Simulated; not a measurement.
# Cu4As4S4, PBE: a self-consistent calculation at fixed positions

Program: an electronic-structure code (development build), plane waves with its own PAW datasets. The cell is strained, with displaced atoms. It was generated, and needn't be a real material.

## Input

Lengths are in Å, energies in eV and positions fractional. Keys for the starting density, mixing and convergence are left out.

```yaml
crystal:
  lattice:
    - [11.27264, -0.014553, 0.01419]
    - [-0.004814, 3.746629, 0.062127]
    - [0.006819, 0.090261, 5.436103]
  atoms:
    - { symbol: Cu, position: [0.192233, 0.275762, 0.029698] }
    - { symbol: Cu, position: [0.32847, 0.800603, 0.554106] }
    - { symbol: Cu, position: [0.670942, 0.27991, 0.409905] }
    - { symbol: Cu, position: [0.821843, 0.721612, 0.934162] }
    - { symbol: As, position: [0.020291, 0.272737, 0.310658] }
    - { symbol: As, position: [0.472057, 0.722228, 0.85553] }
    - { symbol: As, position: [0.521319, 0.258218, 0.13021] }
    - { symbol: As, position: [0.980085, 0.768165, 0.611819] }
    - { symbol: S, position: [0.15808, 0.785569, 0.812656] }
    - { symbol: S, position: [0.346116, 0.256624, 0.331303] }
    - { symbol: S, position: [0.663691, 0.732702, 0.689139] }
    - { symbol: S, position: [0.831061, 0.226955, 0.1595] }
kpoints:
  mp_grid: { grid: [2, 5, 4], shift: [0.5, 0.0, 0.0] }
magnetization:
  spin_polarized: false
scf:
  occupations: { method: fermi_dirac }
  lower_state_search: "off"
hamiltonian:
  pseudopotentials: { kind: paw }
  xc: pbe
basis:
  ecutwfc: 420
```

## Result

- Free energy: -49534.8349 eV per cell, -4127.9029 eV per atom (its zero depends on the PAW datasets)
- Energy extrapolated to zero smearing: -49534.8091 eV per cell
- Valence electrons: 160
- k-points at the start of the run: 20
- Spin: not polarised

Electrons near each atom are the smooth valence density's integral over a sphere (radii in Å: Cu 1.40, As 1.40, S 1.32). The spheres may overlap, only waves up to 11 Å⁻¹ are summed, and the values aren't ionic charges.

| Atom | Electrons |
|---|---|
| Cu 1 | 18.73 |
| Cu 2 | 18.93 |
| Cu 3 | 18.73 |
| Cu 4 | 18.86 |
| As 5 | 14.08 |
| As 6 | 14.20 |
| As 7 | 14.29 |
| As 8 | 14.09 |
| S 9 | 5.49 |
| S 10 | 5.60 |
| S 11 | 5.43 |
| S 12 | 5.52 |

Long-wave Fourier components of the smooth valence density, as its integral over the cell times exp(-iG·r), in electrons:

| h k l | d, Å | Re | Im |
|---|---|---|---|
| 1 0 0 | 11.273 | -3.12 | -0.91 |
| 2 0 0 | 5.636 | -1.09 | 2.93 |
| 0 0 1 | 5.434 | 4.33 | -2.01 |
| 1 0 1 | 4.900 | 5.37 | -0.06 |
| 1 0 -1 | 4.890 | -3.31 | 0.26 |
| 2 0 1 | 3.917 | -20.9 | -4.00 |
| 2 0 -1 | 3.907 | 13.1 | 1.92 |
| 3 0 0 | 3.757 | 2.81 | 1.41 |
| 0 1 0 | 3.745 | -5.47 | -0.74 |
| 1 -1 0 | 3.557 | 1.05 | -8.91 |
| 1 1 0 | 3.551 | -1.02 | -4.67 |
| 0 1 1 | 3.133 | -70.4 | -3.34 |
| 2 -1 0 | 3.123 | 46.2 | 4.07 |
| 2 1 0 | 3.115 | -46.9 | 7.62 |

This state isn't known to be the ground state.
